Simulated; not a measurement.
# O8Sr4Pr2, PBE: a self-consistent calculation at fixed positions

Program: an electronic-structure code (development build), plane waves with its own PAW datasets. The cell is strained, with displaced atoms. It was generated, and needn't be a real material.

## Input

Lengths are in Å, energies in eV and positions fractional. Keys for the starting density, mixing and convergence are left out.

```yaml
crystal:
  lattice:
    - [6.290442, -0.01006, 0.010031]
    - [-0.016889, 10.556368, 0.042667]
    - [0.00588, 0.014897, 3.673701]
  atoms:
    - { symbol: O, position: [0.342835, 0.316463, 0.011635] }
    - { symbol: O, position: [0.654044, 0.691999, 0.011883] }
    - { symbol: O, position: [0.842578, 0.187398, 0.997439] }
    - { symbol: O, position: [0.146093, 0.800916, 0.980336] }
    - { symbol: Sr, position: [0.060613, 0.319989, 0.518241] }
    - { symbol: Sr, position: [0.930399, 0.669382, 0.498729] }
    - { symbol: Sr, position: [0.542964, 0.186652, 0.492577] }
    - { symbol: Sr, position: [0.441373, 0.827388, 0.495478] }
    - { symbol: Pr, position: [0.016894, 0.9939, 0.975803] }
    - { symbol: Pr, position: [0.482183, 0.497536, 0.972646] }
    - { symbol: O, position: [0.22635, 0.039476, 0.504822] }
    - { symbol: O, position: [0.77317, 0.947204, 0.512233] }
    - { symbol: O, position: [0.738834, 0.453133, 0.521536] }
    - { symbol: O, position: [0.304966, 0.548595, 0.519716] }
kpoints:
  mp_grid: { grid: [3, 2, 5], shift: [0.0, 0.0, 0.0] }
magnetization:
  spin_polarized: false
scf:
  occupations: { method: fermi_dirac }
  lower_state_search: "off"
hamiltonian:
  pseudopotentials: { kind: paw }
  xc: pbe
basis:
  ecutwfc: 420
```

## Result

- Free energy: -32606.3880 eV per cell, -2329.0277 eV per atom (its zero depends on the PAW datasets)
- Energy extrapolated to zero smearing: -32606.1017 eV per cell
- Valence electrons: 114
- k-points at the start of the run: 16
- Spin: not polarised

Electrons near each atom are the smooth valence density's integral over a sphere (radii in Å: O 0.95, Sr 1.40, Pr 1.40). The spheres may overlap, only waves up to 11 Å⁻¹ are summed, and the values aren't ionic charges.

| Atom | Electrons |
|---|---|
| O 1 | 5.69 |
| O 2 | 5.60 |
| O 3 | 5.59 |
| O 4 | 5.62 |
| Sr 5 | 8.09 |
| Sr 6 | 8.08 |
| Sr 7 | 8.06 |
| Sr 8 | 8.09 |
| Pr 9 | 10.55 |
| Pr 10 | 10.72 |
| O 11 | 5.64 |
| O 12 | 5.57 |
| O 13 | 5.58 |
| O 14 | 5.67 |

Long-wave Fourier components of the smooth valence density, as its integral over the cell times exp(-iG·r), in electrons:

| h k l | d, Å | Re | Im |
|---|---|---|---|
| 0 1 0 | 10.556 | -0.86 | 0.50 |
| 1 0 0 | 6.290 | -0.92 | -1.88 |
| 1 -1 0 | 5.411 | 16.4 | -1.03 |
| 1 1 0 | 5.396 | 14.4 | -0.18 |
| 0 2 0 | 5.278 | 3.03 | 1.77 |
| 1 -2 0 | 4.050 | -7.70 | -1.80 |
| 1 2 0 | 4.037 | 7.34 | -1.56 |
| 0 0 1 | 3.674 | -8.95 | 4.34 |
| 0 3 0 | 3.519 | 0.87 | 2.14 |
| 0 1 1 | 3.478 | -0.21 | -0.55 |
| 0 1 -1 | 3.461 | -0.03 | 1.00 |
| 1 0 1 | 3.177 | 1.61 | 0.21 |
| 1 0 -1 | 3.168 | 0.50 | -2.50 |
| 2 0 0 | 3.145 | 2.06 | 3.28 |

This state isn't known to be the ground state.
